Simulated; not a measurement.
# Mg3Nd2Si2, r2SCAN: a self-consistent calculation at fixed positions

Program: an electronic-structure code (development build), plane waves with its own PAW datasets. The cell is a known structure type with other elements put in, then strained and with its atoms displaced. It was generated, and needn't be a real material.

## Input

Lengths are in Å, energies in eV and positions fractional. Keys for the starting density, mixing and convergence are left out.

```yaml
crystal:
  lattice:
    - [0.014249, 4.104989, 0.053915]
    - [5.116881, -2.03461, -0.095884]
    - [1.324076, -0.082328, -6.622434]
  atoms:
    - { symbol: Mg, position: [0.293833, 0.612289, 0.880007] }
    - { symbol: Mg, position: [0.65777, 0.382198, 0.133551] }
    - { symbol: Nd, position: [0.621415, 0.25303, 0.679199] }
    - { symbol: Nd, position: [0.365299, 0.743953, 0.301508] }
    - { symbol: Si, position: [0.106432, 0.171529, 0.361046] }
    - { symbol: Si, position: [0.87403, 0.84572, 0.604347] }
    - { symbol: Mg, position: [0.974588, 0.980819, 0.012696] }
kpoints:
  mp_grid: { grid: [5, 4, 3], shift: [0.5, 0.5, 0.0] }
magnetization:
  spin_polarized: false
scf:
  occupations: { method: fermi_dirac }
  lower_state_search: standard
hamiltonian:
  pseudopotentials: { kind: paw }
  xc: r2scan
basis:
  ecutwfc: 500
```

## Result

- Free energy: -21742.9925 eV per cell, -3106.1418 eV per atom (its zero depends on the PAW datasets)
- Energy extrapolated to zero smearing: -21742.6424 eV per cell
- Valence electrons: 66
- k-points at the start of the run: 30
- Spin: not polarised

Electrons near each atom are the smooth valence density's integral over a sphere (radii in Å: Mg 1.40, Nd 1.40, Si 1.40). The spheres may overlap, only waves up to 11 Å⁻¹ are summed, and the values aren't ionic charges.

| Atom | Electrons |
|---|---|
| Mg 1 | 9.11 |
| Mg 2 | 9.22 |
| Nd 3 | 11.62 |
| Nd 4 | 11.70 |
| Si 5 | 3.74 |
| Si 6 | 3.65 |
| Mg 7 | 9.17 |

Long-wave Fourier components of the smooth valence density, as its integral over the cell times exp(-iG·r), in electrons:

| h k l | d, Å | Re | Im |
|---|---|---|---|
| 0 0 1 | 6.602 | 8.54 | -2.33 |
| 0 1 0 | 5.011 | -2.13 | 0.68 |
| 0 1 1 | 4.467 | 5.21 | 1.80 |
| 1 0 0 | 3.814 | -7.59 | -0.05 |
| 1 -1 0 | 3.782 | -4.83 | -0.27 |
| 0 1 -1 | 3.641 | -7.28 | 2.09 |
| 1 -1 -1 | 3.438 | 5.73 | 2.34 |
| 1 0 1 | 3.385 | 3.74 | 0.04 |
| 0 0 2 | 3.301 | -3.23 | -2.42 |
| 1 0 -1 | 3.226 | 6.56 | -1.19 |
| 1 -1 1 | 3.144 | 5.82 | -0.60 |
| 0 1 2 | 3.067 | -8.88 | -0.46 |
| 1 -1 -2 | 2.625 | 30.2 | 3.10 |
| 1 1 0 | 2.606 | 25.8 | 4.26 |

This state isn't known to be the ground state.
